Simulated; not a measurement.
# W3Mn6, r2SCAN: a self-consistent calculation at fixed positions

Program: an electronic-structure code (development build), plane waves with its own PAW datasets. The cell is a known structure type with other elements put in, at an estimated volume. It was generated, and needn't be a real material.

## Input

Lengths are in Å, energies in eV and positions fractional. Keys for the starting density, mixing and convergence are left out.

```yaml
crystal:
  lattice:
    - [4.75104623, 0.0, 0.0]
    - [-2.37552312, 4.1145314, 0.0]
    - [0.0, 0.0, 6.61802219]
  atoms:
    - { symbol: W, position: [0.5, 0.5, 0.1667] }
    - { symbol: W, position: [0.0, 0.5, 0.83337] }
    - { symbol: W, position: [0.5, 0.0, 0.50003] }
    - { symbol: Mn, position: [0.8382, 0.1618, 0.1667] }
    - { symbol: Mn, position: [0.6764, 0.8382, 0.83337] }
    - { symbol: Mn, position: [0.8382, 0.6764, 0.50003] }
    - { symbol: Mn, position: [0.1618, 0.8382, 0.1667] }
    - { symbol: Mn, position: [0.3236, 0.1618, 0.83337] }
    - { symbol: Mn, position: [0.1618, 0.3236, 0.50003] }
kpoints:
  mp_grid: { grid: [5, 5, 3], shift: [0.0, 0.0, 0.5] }
magnetization:
  spin_polarized: false
scf:
  occupations: { method: fermi_dirac }
  lower_state_search: "off"
hamiltonian:
  pseudopotentials: { kind: paw }
  xc: r2scan
basis:
  ecutwfc: 500
```

## Result

- Free energy: -54608.6823 eV per cell, -6067.6314 eV per atom (its zero depends on the PAW datasets)
- Energy extrapolated to zero smearing: -54608.4103 eV per cell
- Valence electrons: 132
- k-points at the start of the run: 10
- Spin: not polarised

Electrons near each atom are the smooth valence density's integral over a sphere (radii in Å: W 1.40, Mn 1.40). The spheres may overlap, only waves up to 11 Å⁻¹ are summed, and the values aren't ionic charges.

| Atom | Electrons |
|---|---|
| W 1 | 12.41 |
| W 2 | 12.41 |
| W 3 | 12.41 |
| Mn 4 | 14.75 |
| Mn 5 | 14.75 |
| Mn 6 | 14.75 |
| Mn 7 | 14.75 |
| Mn 8 | 14.75 |
| Mn 9 | 14.75 |

Long-wave Fourier components of the smooth valence density, as its integral over the cell times exp(-iG·r), in electrons:

| h k l | d, Å | Re | Im |
|---|---|---|---|
| 0 1 0 | 4.114 | 5.06 | 0.00 |
| 1 -1 0 | 4.114 | 5.06 | 0.00 |
| 1 0 0 | 4.114 | 5.06 | 0.00 |
| 0 1 1 | 3.494 | 4.98 | 0.00 |
| 0 1 -1 | 3.494 | 4.98 | 0.00 |
| 1 -1 1 | 3.494 | -2.49 | 4.31 |
| 1 -1 -1 | 3.494 | -2.49 | -4.31 |
| 1 0 1 | 3.494 | -2.49 | -4.31 |
| 1 0 -1 | 3.494 | -2.49 | 4.31 |
| 0 1 2 | 2.579 | -6.23 | 0.00 |
| 0 1 -2 | 2.579 | -6.23 | 0.00 |
| 1 -1 2 | 2.579 | 3.12 | 5.39 |
| 1 -1 -2 | 2.579 | 3.12 | -5.39 |
| 1 0 2 | 2.579 | 3.11 | -5.40 |

This state isn't known to be the ground state.
